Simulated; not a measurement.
# V2Fe2N4, a composed functional: a self-consistent calculation at fixed positions

Program: an electronic-structure code (development build), plane waves with its own PAW datasets. The cell is a known structure type with other elements put in, at an estimated volume. It was generated, and needn't be a real material.

## Input

Lengths are in Å, energies in eV and positions fractional. Keys for the starting density, mixing and convergence are left out.

```yaml
crystal:
  lattice:
    - [2.73825813, 0.0, 0.0]
    - [-1.36912462, 2.37140487, 0.0]
    - [0.0, 0.0, 9.92487153]
  atoms:
    - { symbol: V, position: [0.0, 0.0, 0.0] }
    - { symbol: V, position: [0.0, 0.0, 0.5] }
    - { symbol: Fe, position: [0.33333, 0.66667, 0.75] }
    - { symbol: Fe, position: [0.66666, 0.33333, 0.25] }
    - { symbol: "N", position: [0.33333, 0.66667, 0.1384] }
    - { symbol: "N", position: [0.66666, 0.33333, 0.6384] }
    - { symbol: "N", position: [0.33333, 0.66667, 0.3616] }
    - { symbol: "N", position: [0.66667, 0.33334, 0.8616] }
kpoints:
  mp_grid: { grid: [7, 7, 2], shift: [0.0, 0.0, 0.0] }
magnetization:
  spin_polarized: false
scf:
  occupations: { method: gaussian, width: 0.0458 }
  lower_state_search: "off"
hamiltonian:
  pseudopotentials: { kind: paw }
  xc:
    exchange: { pbe: { weight: 1.0, kappa: 1.002, mu: 0.2321 } }
    correlation: pbe
basis:
  ecutwfc: 420
```

## Result

- Free energy: -16351.7449 eV per cell, -2043.9681 eV per atom (its zero depends on the PAW datasets)
- Energy extrapolated to zero smearing: -16351.7390 eV per cell
- Valence electrons: 78
- k-points at the start of the run: 16
- Spin: not polarised

Electrons near each atom are the smooth valence density's integral over a sphere (radii in Å: V 1.40, Fe 1.40, N 1.02). The spheres may overlap, only waves up to 11 Å⁻¹ are summed, and the values aren't ionic charges.

| Atom | Electrons |
|---|---|
| V 1 | 13.01 |
| V 2 | 13.01 |
| Fe 3 | 17.31 |
| Fe 4 | 17.31 |
| N 5 | 5.10 |
| N 6 | 5.10 |
| N 7 | 5.10 |
| N 8 | 5.10 |

Long-wave Fourier components of the smooth valence density, as its integral over the cell times exp(-iG·r), in electrons:

| h k l | d, Å | Re | Im |
|---|---|---|---|
| 0 0 2 | 4.962 | -9.09 | 0.00 |
| 0 0 4 | 2.481 | 24.0 | 0.00 |
| 0 1 0 | 2.371 | -1.43 | 0.00 |
| 1 0 0 | 2.371 | -1.43 | 0.00 |
| 1 -1 0 | 2.371 | -1.43 | 0.00 |
| 0 1 1 | 2.307 | -9.72 | 0.00 |
| 0 1 -1 | 2.307 | 9.72 | 0.00 |
| 1 0 1 | 2.307 | 9.72 | 0.00 |
| 1 0 -1 | 2.307 | -9.72 | 0.00 |
| 1 -1 1 | 2.307 | -9.72 | 0.00 |
| 1 -1 -1 | 2.307 | 9.72 | 0.00 |
| 0 1 2 | 2.140 | 22.0 | 0.00 |
| 0 1 -2 | 2.140 | 22.0 | 0.00 |
| 1 0 2 | 2.140 | 22.0 | 0.00 |

This state isn't known to be the ground state.
